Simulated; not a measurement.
# EuSn2Ir2, r2SCAN +U: a self-consistent calculation at fixed positions

Program: an electronic-structure code (development build), plane waves with its own PAW datasets. The cell is a known structure type with other elements put in, at an estimated volume. It was generated, and needn't be a real material.

## Input

Lengths are in Å, energies in eV and positions fractional. Keys for the starting density, mixing and convergence are left out.

```yaml
crystal:
  lattice:
    - [0.0, 4.340122, 0.0]
    - [4.340122, 0.0, 0.0]
    - [2.170061, 2.170061, -5.384137]
  atoms:
    - { symbol: Eu, position: [0.0, 0.0, 0.0] }
    - { symbol: Sn, position: [0.3739, 0.3739, 0.2522] }
    - { symbol: Sn, position: [0.6261, 0.6261, 0.7478] }
    - { symbol: Ir, position: [0.75, 0.25, 0.5] }
    - { symbol: Ir, position: [0.25, 0.75, 0.5] }
kpoints:
  mp_grid: { grid: [5, 5, 4], shift: [0.0, 0.0, 0.0] }
magnetization:
  spin_polarized: false
scf:
  occupations: { method: gaussian, width: 0.0882 }
hamiltonian:
  pseudopotentials: { kind: paw }
  xc: r2scan
  hubbard:
    projectors: all-electron-ortho-atomic
    sites:
      - { species: Eu, l: f, u_eff: 4.12 }
      - { species: Ir, l: d, u_eff: 3.66 }
basis:
  ecutwfc: 500
```

## Result

- Free energy: -44743.9938 eV per cell, -8948.7988 eV per atom (its zero depends on the PAW datasets)
- Energy extrapolated to zero smearing: -44743.9892 eV per cell
- Valence electrons: 79
- k-points at the start of the run: 51 (the crystal's symmetry wasn't imposed)
- Spin: not polarised

Electrons near each atom are the smooth valence density's integral over a sphere (radii in Å: Eu 1.40, Sn 1.40, Ir 1.40). The spheres may overlap, only waves up to 11 Å⁻¹ are summed, and the values aren't ionic charges.

| Atom | Electrons |
|---|---|
| Eu 1 | 14.54 |
| Sn 2 | 12.73 |
| Sn 3 | 12.73 |
| Ir 4 | 16.25 |
| Ir 5 | 16.25 |

Eigenvalues of the Hubbard occupation matrices (for one spin):

- Eu 1 4f: 0.01 0.01 0.01 0.08 1.00 1.00 1.00
- Ir 4 5d: 0.69 0.84 0.87 0.87 0.90
- Ir 5 5d: 0.69 0.84 0.87 0.87 0.90

Long-wave Fourier components of the smooth valence density, as its integral over the cell times exp(-iG·r), in electrons:

| h k l | d, Å | Re | Im |
|---|---|---|---|
| 0 0 1 | 5.384 | -15.4 | 0.00 |
| 0 1 0 | 4.026 | -2.32 | 0.00 |
| 0 1 1 | 4.026 | -2.32 | 0.00 |
| 1 0 0 | 4.026 | -2.32 | 0.00 |
| 1 0 1 | 4.026 | -2.32 | 0.00 |
| 1 1 1 | 3.069 | 5.61 | 0.00 |
| 1 -1 0 | 3.069 | 5.61 | 0.00 |
| 0 1 2 | 2.766 | 19.6 | 0.00 |
| 0 1 -1 | 2.766 | 19.6 | 0.00 |
| 1 0 2 | 2.766 | 19.6 | 0.00 |
| 1 0 -1 | 2.766 | 19.6 | 0.00 |
| 0 0 2 | 2.692 | 11.3 | 0.00 |
| 1 1 0 | 2.666 | 25.9 | 0.00 |
| 1 1 2 | 2.666 | 25.9 | 0.00 |

This state isn't known to be the ground state.
